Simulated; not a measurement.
# N4C2Cu2Ru, RPBE: a self-consistent calculation at fixed positions

Program: an electronic-structure code (development build), plane waves with its own PAW datasets. The cell is a crystal's, with a point defect. It was generated, and needn't be a real material.

## Input

Lengths are in Å, energies in eV and positions fractional. Keys for the starting density, mixing and convergence are left out.

```yaml
crystal:
  lattice:
    - [3.219946, 0.007117, 0.031934]
    - [1.602626, -3.193132, 0.129807]
    - [-0.10033, 0.346421, -9.970288]
  atoms:
    - { symbol: "N", position: [0.397898, 0.238657, 0.618501] }
    - { symbol: "N", position: [0.625949, 0.747152, 0.114407] }
    - { symbol: "N", position: [0.613825, 0.787122, 0.387775] }
    - { symbol: "N", position: [0.389966, 0.233871, 0.889732] }
    - { symbol: C, position: [0.3869, 0.218301, 0.744375] }
    - { symbol: C, position: [0.639511, 0.752127, 0.255074] }
    - { symbol: Cu, position: [0.984817, 0.005017, 0.00069] }
    - { symbol: Cu, position: [0.992586, 0.011986, 0.49926] }
    - { symbol: Ru, position: [0.318891, 0.277427, 0.162287] }
kpoints:
  mp_grid: { grid: [6, 6, 2], shift: [0.0, 0.0, 0.0] }
magnetization:
  spin_polarized: false
scf:
  occupations: { method: gaussian, width: 0.0882 }
  lower_state_search: "off"
hamiltonian:
  pseudopotentials: { kind: paw }
  xc: rpbe
basis:
  ecutwfc: 420
```

## Result

- Free energy: -21183.6345 eV per cell, -2353.7372 eV per atom (its zero depends on the PAW datasets)
- Energy extrapolated to zero smearing: -21183.6210 eV per cell
- Valence electrons: 82
- k-points at the start of the run: 40
- Spin: not polarised

Electrons near each atom are the smooth valence density's integral over a sphere (radii in Å: N 1.02, C 1.06, Cu 1.40, Ru 1.40). The spheres may overlap, only waves up to 11 Å⁻¹ are summed, and the values aren't ionic charges.

| Atom | Electrons |
|---|---|
| N 1 | 5.20 |
| N 2 | 5.44 |
| N 3 | 5.08 |
| N 4 | 4.89 |
| C 5 | 4.48 |
| C 6 | 4.83 |
| Cu 7 | 18.87 |
| Cu 8 | 18.55 |
| Ru 9 | 16.08 |

Long-wave Fourier components of the smooth valence density, as its integral over the cell times exp(-iG·r), in electrons:

| h k l | d, Å | Re | Im |
|---|---|---|---|
| 0 0 1 | 9.950 | 7.80 | -13.0 |
| 0 0 2 | 4.975 | 24.2 | -11.6 |
| 0 0 3 | 3.317 | -9.50 | -1.27 |
| 0 1 0 | 3.191 | 29.8 | -11.8 |
| 0 1 -1 | 3.103 | -6.29 | -6.20 |
| 0 1 1 | 2.978 | 3.33 | -3.01 |
| 1 0 0 | 2.881 | 11.8 | -5.72 |
| 1 1 0 | 2.868 | 8.21 | 6.20 |
| 1 1 -1 | 2.793 | 0.14 | -2.90 |
| 1 0 1 | 2.777 | -0.54 | -1.03 |
| 0 1 -2 | 2.776 | 36.6 | 0.36 |
| 1 0 -1 | 2.757 | -2.98 | -6.15 |
| 1 1 1 | 2.720 | -7.33 | 9.82 |
| 0 1 2 | 2.604 | 19.6 | 4.25 |

This state isn't known to be the ground state.
